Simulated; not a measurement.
# Os3Tb3Ga9, PBE: a self-consistent calculation at fixed positions

Program: an electronic-structure code (development build), plane waves with its own PAW datasets. The cell is a slab in vacuum. It was generated, and needn't be a real material.

## Input

Lengths are in Å, energies in eV and positions fractional. Keys for the starting density, mixing and convergence are left out.

```yaml
crystal:
  lattice:
    - [6.624122, 0.0, 0.0]
    - [-0.023876, 6.502732, 0.0]
    - [0.0, 0.0, 18.884208]
  atoms:
    - { symbol: Os, position: [0.980541, 0.50178, 0.134059] }
    - { symbol: Os, position: [0.474812, 0.062389, 0.106932] }
    - { symbol: Os, position: [0.477323, 0.45663, 0.274996] }
    - { symbol: Tb, position: [0.470037, 0.986376, 0.301657] }
    - { symbol: Tb, position: [0.972774, 0.498775, 0.296232] }
    - { symbol: Tb, position: [0.951642, 0.99705, 0.125465] }
    - { symbol: Ga, position: [0.964295, 0.024559, 0.275912] }
    - { symbol: Ga, position: [0.296819, 0.28981, 0.039262] }
    - { symbol: Ga, position: [0.654827, 0.332193, 0.062711] }
    - { symbol: Ga, position: [0.689651, 0.739409, 0.051342] }
    - { symbol: Ga, position: [0.287456, 0.731098, 0.060794] }
    - { symbol: Ga, position: [0.207816, 0.716821, 0.188789] }
    - { symbol: Ga, position: [0.718286, 0.711441, 0.185422] }
    - { symbol: Ga, position: [0.73068, 0.279818, 0.208382] }
    - { symbol: Ga, position: [0.268759, 0.331292, 0.1863] }
kpoints:
  mp_grid: { grid: [3, 3, 1], shift: [0.5, 0.5, 0.0] }
magnetization:
  spin_polarized: false
scf:
  occupations: { method: fermi_dirac }
  lower_state_search: "off"
hamiltonian:
  pseudopotentials: { kind: paw }
  xc: pbe
basis:
  ecutwfc: 420
```

## Result

- Free energy: -98012.5755 eV per cell, -6534.1717 eV per atom (its zero depends on the PAW datasets)
- Energy extrapolated to zero smearing: -98011.2503 eV per cell
- Valence electrons: 222
- k-points at the start of the run: 5
- Spin: not polarised

Electrons near each atom are the smooth valence density's integral over a sphere (radii in Å: Os 1.40, Tb 1.40, Ga 1.40). The spheres may overlap, only waves up to 11 Å⁻¹ are summed, and the values aren't ionic charges.

| Atom | Electrons |
|---|---|
| Os 1 | 15.03 |
| Os 2 | 14.94 |
| Os 3 | 14.78 |
| Tb 4 | 16.77 |
| Tb 5 | 16.89 |
| Tb 6 | 17.06 |
| Ga 7 | 11.93 |
| Ga 8 | 12.18 |
| Ga 9 | 12.30 |
| Ga 10 | 12.03 |
| Ga 11 | 11.98 |
| Ga 12 | 12.44 |
| Ga 13 | 12.27 |
| Ga 14 | 12.46 |
| Ga 15 | 12.52 |

Long-wave Fourier components of the smooth valence density, as its integral over the cell times exp(-iG·r), in electrons:

| h k l | d, Å | Re | Im |
|---|---|---|---|
| 0 0 1 | 18.884 | 86.9 | -164 |
| 0 0 2 | 9.442 | -52.1 | -81.9 |
| 1 0 0 | 6.624 | -5.61 | 3.03 |
| 0 1 0 | 6.503 | -10.6 | -6.41 |
| 0 0 3 | 6.295 | -7.64 | -6.91 |
| 1 0 1 | 6.251 | -1.75 | -3.61 |
| 1 0 -1 | 6.251 | -11.0 | 2.74 |
| 0 1 1 | 6.148 | -8.27 | 8.63 |
| 0 1 -1 | 6.148 | 2.58 | -8.63 |
| 1 0 2 | 5.423 | -11.8 | -10.5 |
| 1 0 -2 | 5.423 | -17.0 | -0.23 |
| 0 1 2 | 5.356 | 9.60 | 5.72 |
| 0 1 -2 | 5.356 | 5.77 | 3.31 |
| 0 0 4 | 4.721 | 5.06 | -44.1 |

This state isn't known to be the ground state.
